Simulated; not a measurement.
# Te4Lu2I4, r2SCAN: a self-consistent calculation at fixed positions

Program: an electronic-structure code (development build), plane waves with its own PAW datasets. The cell is a known structure type with other elements put in, at an estimated volume. It was generated, and needn't be a real material.

## Input

Lengths are in Å, energies in eV and positions fractional. Keys for the starting density, mixing and convergence are left out.

```yaml
crystal:
  lattice:
    - [7.561016, 0.0, 0.0]
    - [3.780508, -7.092039, 0.0]
    - [2.773365, 0.0, -7.124343]
  atoms:
    - { symbol: Te, position: [0.1343, 0.0, 0.6549] }
    - { symbol: Te, position: [0.8657, 0.0, 0.3451] }
    - { symbol: Lu, position: [0.1415, 0.717, 0.0] }
    - { symbol: Lu, position: [0.8585, 0.283, 0.0] }
    - { symbol: Te, position: [0.6537, 0.0, 0.125] }
    - { symbol: Te, position: [0.3463, 0.0, 0.875] }
    - { symbol: I, position: [0.4366, 0.5846, 0.2549] }
    - { symbol: I, position: [0.9788, 0.5846, 0.7451] }
    - { symbol: I, position: [0.5634, 0.4154, 0.7451] }
    - { symbol: I, position: [0.0212, 0.4154, 0.2549] }
kpoints:
  mp_grid: { grid: [3, 3, 3], shift: [0.0, 0.0, 0.0] }
magnetization:
  spin_polarized: false
scf:
  occupations: { method: fermi_dirac, width: 0.016 }
  lower_state_search: "off"
hamiltonian:
  pseudopotentials: { kind: paw }
  xc: r2scan
basis:
  ecutwfc: 500
```

## Result

- Free energy: -87587.6431 eV per cell, -8758.7643 eV per atom (its zero depends on the PAW datasets)
- Energy extrapolated to zero smearing: -87587.6348 eV per cell
- Valence electrons: 182
- k-points at the start of the run: 10
- Spin: not polarised

Electrons near each atom are the smooth valence density's integral over a sphere (radii in Å: Te 1.40, Lu 1.40, I 1.40). The spheres may overlap, only waves up to 11 Å⁻¹ are summed, and the values aren't ionic charges.

| Atom | Electrons |
|---|---|
| Te 1 | 14.06 |
| Te 2 | 14.06 |
| Lu 3 | 22.67 |
| Lu 4 | 22.67 |
| Te 5 | 14.05 |
| Te 6 | 14.05 |
| I 7 | 15.11 |
| I 8 | 15.11 |
| I 9 | 15.11 |
| I 10 | 15.11 |

Long-wave Fourier components of the smooth valence density, as its integral over the cell times exp(-iG·r), in electrons:

| h k l | d, Å | Re | Im |
|---|---|---|---|
| 0 0 1 | 7.124 | 47.9 | 0.00 |
| 0 1 0 | 7.092 | -5.27 | 0.00 |
| 1 0 0 | 6.310 | 32.9 | 0.00 |
| 1 1 0 | 6.310 | 32.9 | 0.00 |
| 1 0 1 | 5.739 | 23.9 | 0.00 |
| 1 1 1 | 5.739 | 23.9 | 0.00 |
| 0 1 1 | 5.026 | -3.43 | 0.00 |
| 0 1 -1 | 5.026 | -3.43 | 0.00 |
| 1 0 -1 | 4.108 | -8.00 | 0.00 |
| 1 1 -1 | 4.108 | -8.00 | 0.00 |
| 1 -1 0 | 3.926 | -36.8 | 0.00 |
| 1 2 0 | 3.926 | -36.8 | 0.00 |
| 1 2 1 | 3.776 | 9.71 | 0.00 |
| 1 -1 1 | 3.776 | 9.71 | 0.00 |

This state isn't known to be the ground state.
